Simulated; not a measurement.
# O6KClAs4, PBE: a self-consistent calculation at fixed positions

Program: an electronic-structure code (development build), plane waves with its own PAW datasets. The cell is strained, with displaced atoms. It was generated, and needn't be a real material.

## Input

Lengths are in Å, energies in eV and positions fractional. Keys for the starting density, mixing and convergence are left out.

```yaml
crystal:
  lattice:
    - [5.232553, 0.045111, 0.016408]
    - [-2.577209, 4.615235, -0.028558]
    - [0.027742, -0.039738, 9.15586]
  atoms:
    - { symbol: O, position: [0.536678, 0.03506, 0.323325] }
    - { symbol: O, position: [0.515117, 0.496489, 0.319782] }
    - { symbol: O, position: [0.985183, 0.505047, 0.309488] }
    - { symbol: O, position: [0.987078, 0.503045, 0.692405] }
    - { symbol: O, position: [0.507763, 0.492466, 0.680733] }
    - { symbol: O, position: [0.52337, 0.020112, 0.688043] }
    - { symbol: K, position: [0.006276, 0.002503, 0.486639] }
    - { symbol: Cl, position: [0.98492, 0.994016, 0.988908] }
    - { symbol: As, position: [0.358705, 0.663674, 0.202021] }
    - { symbol: As, position: [0.659734, 0.326673, 0.211807] }
    - { symbol: As, position: [0.323517, 0.659805, 0.789635] }
    - { symbol: As, position: [0.672481, 0.304713, 0.791949] }
kpoints:
  mp_grid: { grid: [4, 4, 2], shift: [0.0, 0.0, 0.5] }
magnetization:
  spin_polarized: false
scf:
  occupations: { method: fermi_dirac }
  lower_state_search: "off"
hamiltonian:
  pseudopotentials: { kind: paw }
  xc: pbe
basis:
  ecutwfc: 420
```

## Result

- Free energy: -25445.8326 eV per cell, -2120.4860 eV per atom (its zero depends on the PAW datasets)
- Energy extrapolated to zero smearing: -25445.8326 eV per cell
- Valence electrons: 112
- k-points at the start of the run: 16
- Spin: not polarised

Electrons near each atom are the smooth valence density's integral over a sphere (radii in Å: O 0.95, K 1.40, Cl 1.28, As 1.40). The spheres may overlap, only waves up to 11 Å⁻¹ are summed, and the values aren't ionic charges.

| Atom | Electrons |
|---|---|
| O 1 | 5.75 |
| O 2 | 5.82 |
| O 3 | 5.74 |
| O 4 | 5.85 |
| O 5 | 5.69 |
| O 6 | 5.89 |
| K 7 | 7.78 |
| Cl 8 | 6.14 |
| As 9 | 14.24 |
| As 10 | 15.79 |
| As 11 | 14.69 |
| As 12 | 15.70 |

Long-wave Fourier components of the smooth valence density, as its integral over the cell times exp(-iG·r), in electrons:

| h k l | d, Å | Re | Im |
|---|---|---|---|
| 0 0 1 | 9.155 | -0.87 | 0.12 |
| 0 1 0 | 4.637 | -21.3 | -3.51 |
| 1 0 0 | 4.590 | -23.8 | 4.76 |
| 0 0 2 | 4.578 | -51.2 | 1.94 |
| 1 -1 0 | 4.524 | -23.2 | 0.16 |
| 0 1 -1 | 4.152 | -3.43 | 0.01 |
| 0 1 1 | 4.122 | -2.88 | 2.20 |
| 1 0 1 | 4.106 | -1.34 | 1.41 |
| 1 0 -1 | 4.102 | -4.68 | -3.22 |
| 1 -1 1 | 4.072 | -4.96 | -2.00 |
| 1 -1 -1 | 4.040 | -2.91 | 6.46 |
| 0 1 -2 | 3.272 | 30.9 | 0.12 |
| 0 1 2 | 3.244 | 34.2 | 5.24 |
| 1 0 2 | 3.243 | 31.4 | -0.09 |

This state isn't known to be the ground state.
